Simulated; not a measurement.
# As8Cl2N4Zn, r2SCAN: a self-consistent calculation at fixed positions

Program: an electronic-structure code (development build), plane waves with its own PAW datasets. The cell is disordered. It was generated, and needn't be a real material.

## Input

Lengths are in Å, energies in eV and positions fractional. Keys for the starting density, mixing and convergence are left out.

```yaml
crystal:
  lattice:
    - [7.373986, -0.943397, -1.079733]
    - [0.716466, 6.157397, -0.439083]
    - [-0.02153, -0.014186, 5.796896]
  atoms:
    - { symbol: As, position: [0.83157, 0.918839, 0.085958] }
    - { symbol: As, position: [0.389499, 0.31092, 0.700686] }
    - { symbol: As, position: [0.302495, 0.276598, 0.216548] }
    - { symbol: As, position: [0.468189, 0.922648, 0.892737] }
    - { symbol: Cl, position: [0.974738, 0.751283, 0.485035] }
    - { symbol: Cl, position: [0.640012, 0.288343, 0.104157] }
    - { symbol: "N", position: [0.424078, 0.575922, 0.039536] }
    - { symbol: "N", position: [0.219377, 0.99779, 0.462524] }
    - { symbol: "N", position: [0.798956, 0.162322, 0.673063] }
    - { symbol: "N", position: [0.543408, 0.016155, 0.334316] }
    - { symbol: As, position: [0.416035, 0.680729, 0.455483] }
    - { symbol: As, position: [0.710908, 0.556392, 0.776656] }
    - { symbol: As, position: [0.102742, 0.042429, 0.837133] }
    - { symbol: As, position: [0.965163, 0.3133, 0.37955] }
    - { symbol: Zn, position: [0.088193, 0.504487, 0.869466] }
kpoints:
  mp_grid: { grid: [3, 3, 3], shift: [0.0, 0.0, 0.0] }
magnetization:
  spin_polarized: false
scf:
  occupations: { method: fermi_dirac, width: 0.0489 }
  lower_state_search: "off"
hamiltonian:
  pseudopotentials: { kind: paw }
  xc: r2scan
basis:
  ecutwfc: 500
```

## Result

- Free energy: -45927.4928 eV per cell, -3061.8329 eV per atom (its zero depends on the PAW datasets)
- Energy extrapolated to zero smearing: -45927.4643 eV per cell
- Valence electrons: 166
- k-points at the start of the run: 14
- Spin: not polarised

Electrons near each atom are the smooth valence density's integral over a sphere (radii in Å: As 1.40, Cl 1.28, N 1.02, Zn 1.40). The spheres may overlap, only waves up to 11 Å⁻¹ are summed, and the values aren't ionic charges.

| Atom | Electrons |
|---|---|
| As 1 | 13.65 |
| As 2 | 13.80 |
| As 3 | 13.79 |
| As 4 | 13.73 |
| Cl 5 | 6.16 |
| Cl 6 | 6.22 |
| N 7 | 4.43 |
| N 8 | 4.39 |
| N 9 | 4.28 |
| N 10 | 4.29 |
| As 11 | 13.66 |
| As 12 | 13.66 |
| As 13 | 13.73 |
| As 14 | 13.58 |
| Zn 15 | 10.90 |

Long-wave Fourier components of the smooth valence density, as its integral over the cell times exp(-iG·r), in electrons:

| h k l | d, Å | Re | Im |
|---|---|---|---|
| 1 0 0 | 7.430 | -7.39 | -12.5 |
| 0 1 0 | 6.197 | 1.16 | -13.6 |
| 0 0 1 | 5.718 | 8.75 | 14.3 |
| 1 0 -1 | 4.894 | -1.24 | 10.5 |
| 1 -1 0 | 4.788 | 17.4 | 8.71 |
| 1 1 0 | 4.731 | -9.24 | -7.70 |
| 0 1 -1 | 4.368 | 19.2 | 7.88 |
| 1 0 1 | 4.239 | -0.57 | 5.07 |
| 0 1 1 | 4.055 | 5.38 | -3.65 |
| 1 1 -1 | 3.949 | -22.6 | 11.3 |
| 1 -1 -1 | 3.740 | -10.7 | -5.45 |
| 2 0 0 | 3.715 | 12.7 | 20.9 |
| 1 -1 1 | 3.605 | 25.5 | 0.09 |
| 1 1 1 | 3.402 | 1.24 | 13.7 |

This state isn't known to be the ground state.
